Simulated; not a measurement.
# IrRb2F6, PBE: a self-consistent calculation at fixed positions

Program: an electronic-structure code (development build), plane waves with its own PAW datasets. The cell is a slab in vacuum. It was generated, and needn't be a real material.

## Input

Lengths are in Å, energies in eV and positions fractional. Keys for the starting density, mixing and convergence are left out.

```yaml
crystal:
  lattice:
    - [4.707121, 0.0, 0.0]
    - [0.008416, 5.859947, 0.0]
    - [0.0, 0.0, 20.4178589]
  atoms:
    - { symbol: Ir, position: [0.542477, 0.229398, 0.49976533] }
    - { symbol: Rb, position: [0.777694, 0.761794, 0.41630222] }
    - { symbol: Rb, position: [0.238948, 0.748121, 0.58369778] }
    - { symbol: F, position: [0.714762, 0.483982, 0.54170844] }
    - { symbol: F, position: [0.738665, 0.2291, 0.4305545] }
    - { symbol: F, position: [0.725328, 0.016645, 0.54012985] }
    - { symbol: F, position: [0.286675, 0.24614, 0.57265412] }
    - { symbol: F, position: [0.297091, 0.015707, 0.4622898] }
    - { symbol: F, position: [0.309785, 0.466809, 0.46648333] }
kpoints:
  mp_grid: { grid: [4, 3, 1], shift: [0.0, 0.5, 0.0] }
magnetization:
  spin_polarized: false
scf:
  occupations: { method: fermi_dirac, width: 0.0528 }
  lower_state_search: "off"
hamiltonian:
  pseudopotentials: { kind: paw }
  xc: pbe
efield:
  axis: 3
  dipole_correction: true
  amplitude: 0.127
basis:
  ecutwfc: 420
```

## Result

- Free energy: -23319.5891 eV per cell, -2591.0655 eV per atom (its zero depends on the PAW datasets)
- Energy extrapolated to zero smearing: -23319.5323 eV per cell
- Valence electrons: 77
- k-points at the start of the run: 7
- Spin: not polarised

Electrons near each atom are the smooth valence density's integral over a sphere (radii in Å: Ir 1.40, Rb 1.40, F 0.96). The spheres may overlap, only waves up to 11 Å⁻¹ are summed, and the values aren't ionic charges.

| Atom | Electrons |
|---|---|
| Ir 1 | 18.09 |
| Rb 2 | 7.45 |
| Rb 3 | 7.45 |
| F 4 | 6.76 |
| F 5 | 6.94 |
| F 6 | 6.90 |
| F 7 | 6.74 |
| F 8 | 6.78 |
| F 9 | 6.76 |

Long-wave Fourier components of the smooth valence density, as its integral over the cell times exp(-iG·r), in electrons:

| h k l | d, Å | Re | Im |
|---|---|---|---|
| 0 0 1 | 20.418 | -71.8 | 0.57 |
| 0 0 2 | 10.209 | 57.5 | -0.97 |
| 0 0 3 | 6.806 | -38.3 | 1.07 |
| 0 1 0 | 5.860 | 3.34 | -17.0 |
| 0 1 1 | 5.633 | -3.07 | 16.5 |
| 0 1 -1 | 5.633 | -3.18 | 18.3 |
| 0 0 4 | 5.104 | 18.9 | -0.83 |
| 0 1 2 | 5.082 | 2.53 | -16.5 |
| 0 1 -2 | 5.082 | 2.55 | -19.5 |
| 1 0 0 | 4.707 | -19.7 | 3.87 |
| 1 0 1 | 4.587 | 25.0 | -4.21 |
| 1 0 -1 | 4.587 | 13.6 | -3.35 |
| 0 1 3 | 4.441 | -1.92 | 16.1 |
| 0 1 -3 | 4.441 | -1.56 | 19.7 |

This state isn't known to be the ground state.
